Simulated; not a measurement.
# Hf2Ge4, PBE: a self-consistent calculation at fixed positions

Program: an electronic-structure code (development build), plane waves with its own PAW datasets. The cell matches entry 2310673 of the Crystallography Open Database, at 0.990 times its volume per atom.

## Input

Lengths are in Å, energies in eV and positions fractional. Keys for the starting density, mixing and convergence are left out.

```yaml
crystal:
  lattice:
    - [3.802022, 0.0, 0.0]
    - [1.901011, -7.475696, 0.0]
    - [0.0, 0.0, -3.766547]
  atoms:
    - { symbol: Hf, position: [0.106, 0.788, 0.75] }
    - { symbol: Hf, position: [0.894, 0.212, 0.25] }
    - { symbol: Ge, position: [0.75, 0.5, 0.75] }
    - { symbol: Ge, position: [0.25, 0.5, 0.25] }
    - { symbol: Ge, position: [0.441, 0.118, 0.75] }
    - { symbol: Ge, position: [0.559, 0.882, 0.25] }
kpoints:
  mp_grid: { grid: [5, 3, 5], shift: [0.0, 0.5, 0.0] }
magnetization:
  spin_polarized: false
scf:
  occupations: { method: fermi_dirac }
  lower_state_search: "off"
hamiltonian:
  pseudopotentials: { kind: paw }
  xc: pbe
basis:
  ecutwfc: 420
```

## Result

- Free energy: -48625.5008 eV per cell, -8104.2501 eV per atom (its zero depends on the PAW datasets)
- Energy extrapolated to zero smearing: -48625.4787 eV per cell
- Valence electrons: 108
- k-points at the start of the run: 24
- Spin: not polarised

Electrons near each atom are the smooth valence density's integral over a sphere (radii in Å: Hf 1.40, Ge 1.40). The spheres may overlap, only waves up to 11 Å⁻¹ are summed, and the values aren't ionic charges.

| Atom | Electrons |
|---|---|
| Hf 1 | 24.04 |
| Hf 2 | 24.04 |
| Ge 3 | 13.10 |
| Ge 4 | 13.10 |
| Ge 5 | 13.20 |
| Ge 6 | 13.20 |

Long-wave Fourier components of the smooth valence density, as its integral over the cell times exp(-iG·r), in electrons:

| h k l | d, Å | Re | Im |
|---|---|---|---|
| 0 1 0 | 7.476 | 4.52 | 0.00 |
| 0 2 0 | 3.738 | -11.6 | 0.00 |
| 1 0 0 | 3.685 | 10.7 | 0.00 |
| 1 1 0 | 3.685 | 10.7 | 0.00 |
| 0 1 1 | 3.364 | -22.3 | 0.00 |
| 0 1 -1 | 3.364 | 22.3 | 0.00 |
| 1 2 0 | 3.023 | -23.1 | 0.00 |
| 1 -1 0 | 3.023 | -23.1 | 0.00 |
| 0 2 1 | 2.653 | 3.39 | 0.00 |
| 0 2 -1 | 2.653 | -3.39 | 0.00 |
| 1 0 1 | 2.634 | 8.09 | 0.00 |
| 1 0 -1 | 2.634 | -8.09 | 0.00 |
| 1 1 1 | 2.634 | -8.09 | 0.00 |
| 1 1 -1 | 2.634 | 8.09 | 0.00 |

This state isn't known to be the ground state.
